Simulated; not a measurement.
# Cs2Zr2Cu2Se6, PBE: a self-consistent calculation at fixed positions

Program: an electronic-structure code (development build), plane waves with its own PAW datasets. The cell is strained, with displaced atoms. It was generated, and needn't be a real material.

## Input

Lengths are in Å, energies in eV and positions fractional. Keys for the starting density, mixing and convergence are left out.

```yaml
crystal:
  lattice:
    - [3.968437, 0.050294, 0.024059]
    - [1.882156, -7.949781, -0.016423]
    - [-0.062968, -0.036695, -10.365255]
  atoms:
    - { symbol: Cs, position: [0.74888, 0.486198, 0.780365] }
    - { symbol: Cs, position: [0.29754, 0.482979, 0.240831] }
    - { symbol: Zr, position: [0.020679, 0.020932, 0.022055] }
    - { symbol: Zr, position: [0.98752, 0.021394, 0.504091] }
    - { symbol: Cu, position: [0.447704, 0.077492, 0.745405] }
    - { symbol: Cu, position: [0.58234, 0.906851, 0.244561] }
    - { symbol: Se, position: [0.35751, 0.224918, 0.983768] }
    - { symbol: Se, position: [0.639363, 0.746749, 0.444635] }
    - { symbol: Se, position: [0.676362, 0.725682, 0.046642] }
    - { symbol: Se, position: [0.388971, 0.255728, 0.54151] }
    - { symbol: Se, position: [0.078486, 0.912325, 0.754889] }
    - { symbol: Se, position: [0.966688, 0.137712, 0.243533] }
kpoints:
  mp_grid: { grid: [5, 3, 2], shift: [0.5, 0.5, 0.5] }
magnetization:
  spin_polarized: false
scf:
  occupations: { method: fermi_dirac }
  lower_state_search: "off"
hamiltonian:
  pseudopotentials: { kind: paw }
  xc: pbe
basis:
  ecutwfc: 420
```

## Result

- Free energy: -65785.5035 eV per cell, -5482.1253 eV per atom (its zero depends on the PAW datasets)
- Energy extrapolated to zero smearing: -65785.4997 eV per cell
- Valence electrons: 176
- k-points at the start of the run: 15
- Spin: not polarised

Electrons near each atom are the smooth valence density's integral over a sphere (radii in Å: Cs 1.40, Zr 1.40, Cu 1.40, Se 1.40). The spheres may overlap, only waves up to 11 Å⁻¹ are summed, and the values aren't ionic charges.

| Atom | Electrons |
|---|---|
| Cs 1 | 6.69 |
| Cs 2 | 6.71 |
| Zr 3 | 10.02 |
| Zr 4 | 9.74 |
| Cu 5 | 18.62 |
| Cu 6 | 18.40 |
| Se 7 | 15.22 |
| Se 8 | 14.95 |
| Se 9 | 14.97 |
| Se 10 | 15.06 |
| Se 11 | 15.20 |
| Se 12 | 15.16 |

Long-wave Fourier components of the smooth valence density, as its integral over the cell times exp(-iG·r), in electrons:

| h k l | d, Å | Re | Im |
|---|---|---|---|
| 0 0 1 | 10.364 | 3.79 | -5.59 |
| 0 1 0 | 7.973 | 59.1 | -6.14 |
| 0 1 1 | 6.340 | 13.5 | 3.89 |
| 0 1 -1 | 6.298 | -13.4 | -3.67 |
| 0 0 2 | 5.182 | -7.81 | -6.80 |
| 0 1 2 | 4.359 | -29.2 | -6.76 |
| 0 1 -2 | 4.332 | -16.3 | 1.56 |
| 0 2 0 | 3.986 | -6.90 | -9.34 |
| 1 0 0 | 3.873 | -23.4 | 2.21 |
| 1 1 0 | 3.827 | -31.8 | -7.21 |
| 0 2 1 | 3.729 | 4.89 | 5.79 |
| 0 2 -1 | 3.712 | -1.72 | -19.4 |
| 1 0 -1 | 3.644 | -18.1 | 0.09 |
| 1 0 1 | 3.612 | 26.4 | -1.80 |

This state isn't known to be the ground state.
